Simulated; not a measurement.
# Co2O4H, PBE: a self-consistent calculation at fixed positions

Program: an electronic-structure code (development build), plane waves with its own PAW datasets. The cell is a crystal's, with a point defect. It was generated, and needn't be a real material.

## Input

Lengths are in Å, energies in eV and positions fractional. Keys for the starting density, mixing and convergence are left out.

```yaml
crystal:
  lattice:
    - [1.446239, 2.514513, -0.075709]
    - [-1.413451, 2.495583, 0.004085]
    - [-0.246091, -0.127533, 9.097841]
  atoms:
    - { symbol: Co, position: [0.966156, 0.958405, 0.985719] }
    - { symbol: Co, position: [0.925149, 0.008366, 0.507856] }
    - { symbol: O, position: [0.35837, 0.361214, 0.116863] }
    - { symbol: O, position: [0.696905, 0.653569, 0.594272] }
    - { symbol: O, position: [0.318777, 0.34217, 0.412266] }
    - { symbol: O, position: [0.643154, 0.658779, 0.889424] }
    - { symbol: H, position: [0.675082, 0.617986, 0.75858] }
kpoints:
  mp_grid: { grid: [7, 7, 2], shift: [0.5, 0.5, 0.5] }
magnetization:
  spin_polarized: false
scf:
  occupations: { method: fermi_dirac }
  lower_state_search: "off"
hamiltonian:
  pseudopotentials: { kind: paw }
  xc: pbe
basis:
  ecutwfc: 420
```

## Result

- Free energy: -12532.6716 eV per cell, -1790.3817 eV per atom (its zero depends on the PAW datasets)
- Energy extrapolated to zero smearing: -12532.5883 eV per cell
- Valence electrons: 59
- k-points at the start of the run: 49
- Spin: not polarised

Electrons near each atom are the smooth valence density's integral over a sphere (radii in Å: Co 1.39, O 0.95, H 0.66). The spheres may overlap, only waves up to 11 Å⁻¹ are summed, and the values aren't ionic charges.

| Atom | Electrons |
|---|---|
| Co 1 | 17.73 |
| Co 2 | 18.79 |
| O 3 | 5.47 |
| O 4 | 5.84 |
| O 5 | 5.68 |
| O 6 | 5.82 |
| H 7 | 0.67 |

Long-wave Fourier components of the smooth valence density, as the integral over the cell of the density times exp(-iG·r), in electrons:

| h k l | d, Å | Re | Im |
|---|---|---|---|
| 0 0 1 | 9.085 | -0.98 | 3.11 |
| 0 0 2 | 4.542 | 33.8 | 0.97 |
| 0 0 3 | 3.028 | -3.86 | 5.04 |
| 1 1 0 | 2.504 | 13.9 | 9.51 |
| 1 0 0 | 2.494 | 13.2 | 8.07 |
| 0 1 0 | 2.468 | 12.9 | 2.88 |
| 1 0 -1 | 2.444 | 8.21 | -4.09 |
| 1 1 -1 | 2.432 | -5.99 | -0.41 |
| 0 1 1 | 2.403 | -7.94 | 5.20 |
| 1 1 1 | 2.397 | 9.44 | 1.07 |
| 1 0 1 | 2.368 | -8.41 | -1.07 |
| 0 1 -1 | 2.362 | 7.35 | 2.43 |
| 0 0 4 | 2.271 | 9.33 | 2.46 |
| 1 0 -2 | 2.245 | 17.2 | 5.94 |

This state isn't known to be the ground state. Spin polarisation was switched off, and a magnetic state may lie much lower.
